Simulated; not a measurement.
# Sb4Au2La2, PBE: a self-consistent calculation at fixed positions

Program: an electronic-structure code (development build), plane waves with its own PAW datasets. The cell is a known structure type with other elements put in, then strained and with its atoms displaced. It was generated, and needn't be a real material.

## Input

Lengths are in Å, energies in eV and positions fractional. Keys for the starting density, mixing and convergence are left out.

```yaml
crystal:
  lattice:
    - [4.407747, -0.005757, -0.050226]
    - [-0.005757, 4.416062, 0.001402]
    - [-0.123399, 0.003444, 10.893514]
  atoms:
    - { symbol: Sb, position: [0.747353, 0.223422, 0.988763] }
    - { symbol: Sb, position: [0.246108, 0.712302, 0.004333] }
    - { symbol: Au, position: [0.708887, 0.281278, 0.487279] }
    - { symbol: Au, position: [0.223389, 0.774399, 0.499844] }
    - { symbol: Sb, position: [0.236315, 0.281169, 0.687509] }
    - { symbol: Sb, position: [0.733381, 0.73303, 0.331348] }
    - { symbol: La, position: [0.25498, 0.236507, 0.234128] }
    - { symbol: La, position: [0.75246, 0.696622, 0.751951] }
kpoints:
  mp_grid: { grid: [4, 4, 2], shift: [0.0, 0.0, 0.0] }
magnetization:
  spin_polarized: false
scf:
  occupations: { method: fermi_dirac }
  lower_state_search: "off"
hamiltonian:
  pseudopotentials: { kind: paw }
  xc: pbe
basis:
  ecutwfc: 420
```

## Result

- Free energy: -64742.2818 eV per cell, -8092.7852 eV per atom (its zero depends on the PAW datasets)
- Energy extrapolated to zero smearing: -64742.2481 eV per cell
- Valence electrons: 120
- k-points at the start of the run: 20
- Spin: not polarised

Electrons near each atom are the smooth valence density's integral over a sphere (radii in Å: Sb 1.40, Au 1.40, La 1.40). The spheres may overlap, only waves up to 11 Å⁻¹ are summed, and the values aren't ionic charges.

| Atom | Electrons |
|---|---|
| Sb 1 | 13.08 |
| Sb 2 | 13.09 |
| Au 3 | 17.83 |
| Au 4 | 17.79 |
| Sb 5 | 13.20 |
| Sb 6 | 13.23 |
| La 7 | 8.21 |
| La 8 | 8.27 |

Long-wave Fourier components of the smooth valence density, as its integral over the cell times exp(-iG·r), in electrons:

| h k l | d, Å | Re | Im |
|---|---|---|---|
| 0 0 1 | 10.891 | -19.2 | -0.05 |
| 0 0 2 | 5.446 | 26.4 | 4.15 |
| 0 1 0 | 4.416 | -6.51 | -0.23 |
| 1 0 0 | 4.407 | -1.56 | -0.31 |
| 1 0 -1 | 4.118 | -6.02 | -3.84 |
| 0 1 1 | 4.093 | 8.99 | -5.12 |
| 0 1 -1 | 4.092 | -6.44 | 1.06 |
| 1 0 1 | 4.053 | 9.15 | 1.09 |
| 0 0 3 | 3.631 | 11.3 | -5.78 |
| 1 0 -2 | 3.464 | 19.4 | 3.24 |
| 0 1 2 | 3.431 | -10.4 | 2.40 |
| 0 1 -2 | 3.429 | 14.3 | 1.73 |
| 1 0 2 | 3.388 | -21.1 | -0.82 |
| 1 -1 0 | 3.123 | -14.4 | -5.29 |

This state isn't known to be the ground state.
